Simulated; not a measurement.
# Pt2Cr2Se4, PBE +U with spin-orbit coupling: a self-consistent calculation at fixed positions

Program: an electronic-structure code (development build), plane waves with its own PAW datasets. The cell is a known structure type with other elements put in, at an estimated volume. It was generated, and needn't be a real material.

## Input

Lengths are in Å, energies in eV and positions fractional. Keys for the starting density, mixing and convergence are left out.

```yaml
crystal:
  lattice:
    - [0.0, 5.827927, 0.0]
    - [5.827927, 0.0, 0.0]
    - [2.913963, 2.913963, -5.307872]
  atoms:
    - { symbol: Pt, position: [0.0, 0.0, 0.0] }
    - { symbol: Pt, position: [0.75, 0.25, 0.5] }
    - { symbol: Cr, position: [0.5, 0.5, 0.0], spin: 3, spin_axis: [0.43364, 0.43364, -0.78988] }
    - { symbol: Cr, position: [0.25, 0.75, 0.5], spin: 3, spin_axis: [0.43364, 0.43364, -0.78988] }
    - { symbol: Se, position: [0.375, 0.395, 0.75] }
    - { symbol: Se, position: [0.605, 0.125, 0.25] }
    - { symbol: Se, position: [0.875, 0.855, 0.75] }
    - { symbol: Se, position: [0.145, 0.625, 0.25] }
kpoints:
  mp_grid: { grid: [4, 4, 4], shift: [0.0, 0.0, 0.0] }
magnetization:
  noncollinear: true
  spin_orbit: true
scf:
  occupations: { method: fermi_dirac }
hamiltonian:
  pseudopotentials: { kind: paw_fr }
  xc: pbe
  hubbard:
    projectors: all-electron-ortho-atomic
    sites: [{ species: Cr, l: d, u: 5.04, j: 0.74 }]
basis:
  ecutwfc: 420
```

## Result

- Free energy: -53743.5721 eV per cell, -6717.9465 eV per atom (its zero depends on the PAW datasets)
- Energy extrapolated to zero smearing: -53743.4630 eV per cell
- Valence electrons: 128
- k-points at the start of the run: 36
- Spin: spinor wavefunctions
- Total spin moment of the cell: about (0.0, 0.0, -6.7) μB

Electrons near each atom are the smooth valence density's integral over a sphere (radii in Å: Pt 1.40, Cr 1.40, Se 1.40). The spheres may overlap, only waves up to 11 Å⁻¹ are summed, and the values aren't ionic charges. The spin moments are the program's own, under a smooth weight round each atom that overlaps its neighbours', so an atom can show some of a neighbour's spin and they needn't add up to the total.

| Atom | Electrons | Spin moment (x, y, z), μB |
|---|---|---|
| Pt 1 | 16.89 | 0.00, 0.00, 0.22 |
| Pt 2 | 16.89 | 0.00, 0.00, 0.22 |
| Cr 3 | 13.43 | 0.01, 0.01, -3.40 |
| Cr 4 | 13.43 | 0.01, 0.01, -3.40 |
| Se 5 | 15.24 | 0.00, 0.01, 0.11 |
| Se 6 | 15.24 | -0.01, 0.00, 0.11 |
| Se 7 | 15.24 | 0.00, -0.01, 0.11 |
| Se 8 | 15.24 | 0.01, 0.00, 0.11 |

Eigenvalues of the Hubbard occupation matrices (spin and orbital together):

- Cr 3 3d: 0.04 0.04 0.10 0.10 0.11 0.82 0.88 0.88 0.96 0.96
- Cr 4 3d: 0.04 0.04 0.10 0.10 0.11 0.82 0.88 0.88 0.96 0.96

Long-wave Fourier components of the smooth valence density, as its integral over the cell times exp(-iG·r), in electrons:

| h k l | d, Å | Re | Im |
|---|---|---|---|
| 0 1 0 | 5.109 | 0.56 | -0.56 |
| 1 0 0 | 5.109 | 0.56 | 0.56 |
| 0 1 1 | 5.109 | 0.56 | 0.56 |
| 1 0 1 | 5.109 | 0.56 | -0.56 |
| 1 1 0 | 3.255 | 43.0 | 45.2 |
| 1 -1 1 | 3.255 | 43.0 | 45.2 |
| 1 -1 -1 | 3.255 | 43.0 | -45.2 |
| 1 1 2 | 3.255 | 43.0 | -45.2 |
| 0 1 -1 | 3.025 | 3.33 | 3.33 |
| 1 0 -1 | 3.025 | 3.33 | -3.33 |
| 0 1 2 | 3.025 | 3.33 | -3.33 |
| 1 0 2 | 3.025 | 3.33 | 3.33 |
| 0 2 1 | 2.914 | -2.41 | 0.00 |
| 2 0 1 | 2.914 | -2.41 | 0.00 |

This state isn't known to be the ground state.
